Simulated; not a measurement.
# RbCd4As3, LDA: a self-consistent calculation at fixed positions

Program: an electronic-structure code (development build), plane waves with its own PAW datasets. The cell is strained, with displaced atoms. It was generated, and needn't be a real material.

## Input

Lengths are in Å, energies in eV and positions fractional. Keys for the starting density, mixing and convergence are left out.

```yaml
crystal:
  lattice:
    - [4.45716, -0.020921, 0.019215]
    - [-2.246698, 3.884509, -0.030426]
    - [-2.181742, 1.235656, 12.219258]
  atoms:
    - { symbol: Rb, position: [0.503054, 0.513704, 0.50403] }
    - { symbol: Cd, position: [0.064747, 0.90922, 0.26413] }
    - { symbol: Cd, position: [0.910151, 0.089366, 0.736505] }
    - { symbol: Cd, position: [0.288852, 0.69502, 0.905089] }
    - { symbol: Cd, position: [0.693474, 0.302333, 0.08857] }
    - { symbol: As, position: [0.238366, 0.756051, 0.688874] }
    - { symbol: As, position: [0.760164, 0.219621, 0.308525] }
    - { symbol: As, position: [0.009551, 0.997739, 0.997144] }
kpoints:
  mp_grid: { grid: [5, 5, 2], shift: [0.0, 0.5, 0.5] }
magnetization:
  spin_polarized: false
scf:
  occupations: { method: cold, width: 0.0706 }
  lower_state_search: "off"
hamiltonian:
  pseudopotentials: { kind: paw }
  xc: lda
basis:
  ecutwfc: 420
```

## Result

- Free energy: -49964.9036 eV per cell, -6245.6129 eV per atom (its zero depends on the PAW datasets)
- Energy extrapolated to zero smearing: -49964.9036 eV per cell
- Valence electrons: 134
- k-points at the start of the run: 25
- Spin: not polarised

Electrons near each atom are the smooth valence density's integral over a sphere (radii in Å: Rb 1.40, Cd 1.40, As 1.40). The spheres may overlap, only waves up to 11 Å⁻¹ are summed, and the values aren't ionic charges.

| Atom | Electrons |
|---|---|
| Rb 1 | 7.46 |
| Cd 2 | 18.80 |
| Cd 3 | 18.81 |
| Cd 4 | 18.73 |
| Cd 5 | 18.72 |
| As 6 | 14.12 |
| As 7 | 14.10 |
| As 8 | 14.03 |

Long-wave Fourier components of the smooth valence density, as its integral over the cell times exp(-iG·r), in electrons:

| h k l | d, Å | Re | Im |
|---|---|---|---|
| 0 0 1 | 12.235 | 24.6 | 1.04 |
| 0 0 2 | 6.117 | -20.0 | 0.52 |
| 0 0 3 | 4.078 | 31.0 | 1.26 |
| 0 1 0 | 3.857 | 24.7 | 0.88 |
| 1 -1 -1 | 3.852 | 25.1 | -0.30 |
| 1 0 0 | 3.828 | 25.8 | 1.04 |
| 1 -1 0 | 3.805 | -15.3 | 1.10 |
| 0 1 1 | 3.782 | -15.5 | -2.76 |
| 1 0 -1 | 3.764 | -16.8 | -0.67 |
| 0 1 -1 | 3.583 | 25.0 | 0.79 |
| 1 -1 -2 | 3.557 | 22.4 | -3.74 |
| 1 0 1 | 3.551 | 28.4 | -1.05 |
| 1 -1 1 | 3.448 | -37.9 | -5.44 |
| 0 1 2 | 3.411 | -36.7 | 0.99 |

This state isn't known to be the ground state.
